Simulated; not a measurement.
# Ge2I6Rb2, a composed functional: a self-consistent calculation at fixed positions

Program: an electronic-structure code (development build), plane waves with its own PAW datasets. The cell is a crystal's, with a point defect. It was generated, and needn't be a real material.

## Input

Lengths are in Å, energies in eV and positions fractional. Keys for the starting density, mixing and convergence are left out.

```yaml
crystal:
  lattice:
    - [11.743811, 0.157364, -0.051761]
    - [0.078682, 5.905146, 0.035384]
    - [-0.02588, 0.035384, 5.841257]
  atoms:
    - { symbol: Ge, position: [0.013746, 0.035337, 0.96496] }
    - { symbol: I, position: [0.49029, 0.007093, 0.920743] }
    - { symbol: Rb, position: [0.254047, 0.481502, 0.462564] }
    - { symbol: Rb, position: [0.762466, 0.475751, 0.555304] }
    - { symbol: I, position: [0.260804, 0.940307, 0.989095] }
    - { symbol: Ge, position: [0.7322, 0.948194, 0.014306] }
    - { symbol: I, position: [0.000641, 0.497575, 0.995244] }
    - { symbol: I, position: [0.480864, 0.495419, 0.011188] }
    - { symbol: I, position: [0.00627, 0.03497, 0.468363] }
    - { symbol: I, position: [0.473839, 0.061331, 0.476129] }
kpoints:
  mp_grid: { grid: [2, 3, 3], shift: [0.5, 0.5, 0.5] }
magnetization:
  spin_polarized: false
scf:
  occupations: { method: gaussian, width: 0.1863 }
  lower_state_search: "off"
hamiltonian:
  pseudopotentials: { kind: paw }
  xc: { exchange: rpw86, correlation: lyp }
basis:
  ecutwfc: 420
```

## Result

- Free energy: -60629.4130 eV per cell, -6062.9413 eV per atom (its zero depends on the PAW datasets)
- Energy extrapolated to zero smearing: -60629.3233 eV per cell
- Valence electrons: 148
- k-points at the start of the run: 9
- Spin: not polarised

Electrons near each atom are the smooth valence density's integral over a sphere (radii in Å: Ge 1.40, I 1.40, Rb 1.40). The spheres may overlap, only waves up to 11 Å⁻¹ are summed, and the values aren't ionic charges.

| Atom | Electrons |
|---|---|
| Ge 1 | 12.57 |
| I 2 | 15.17 |
| Rb 3 | 7.41 |
| Rb 4 | 7.39 |
| I 5 | 15.16 |
| Ge 6 | 12.51 |
| I 7 | 15.11 |
| I 8 | 15.12 |
| I 9 | 15.11 |
| I 10 | 15.15 |

Long-wave Fourier components of the smooth valence density, as the integral over the cell of the density times exp(-iG·r), in electrons:

| h k l | d, Å | Re | Im |
|---|---|---|---|
| 1 0 0 | 11.740 | -4.56 | -10.3 |
| 0 1 0 | 5.903 | 36.6 | -5.18 |
| 2 0 0 | 5.870 | 43.1 | 7.17 |
| 0 0 1 | 5.841 | 38.7 | 4.53 |
| 1 1 0 | 5.332 | -3.69 | -4.92 |
| 1 0 -1 | 5.248 | -1.44 | 0.57 |
| 1 -1 0 | 5.218 | -4.07 | -3.79 |
| 1 0 1 | 5.210 | -4.79 | -5.43 |
| 2 1 0 | 4.219 | 12.1 | -19.9 |
| 0 1 1 | 4.178 | 5.24 | 17.6 |
| 2 0 -1 | 4.159 | 9.88 | -5.69 |
| 0 1 -1 | 4.127 | 5.87 | 9.68 |
| 2 0 1 | 4.122 | 9.25 | 0.47 |
| 2 -1 0 | 4.108 | 9.00 | 14.9 |

This state isn't known to be the ground state.
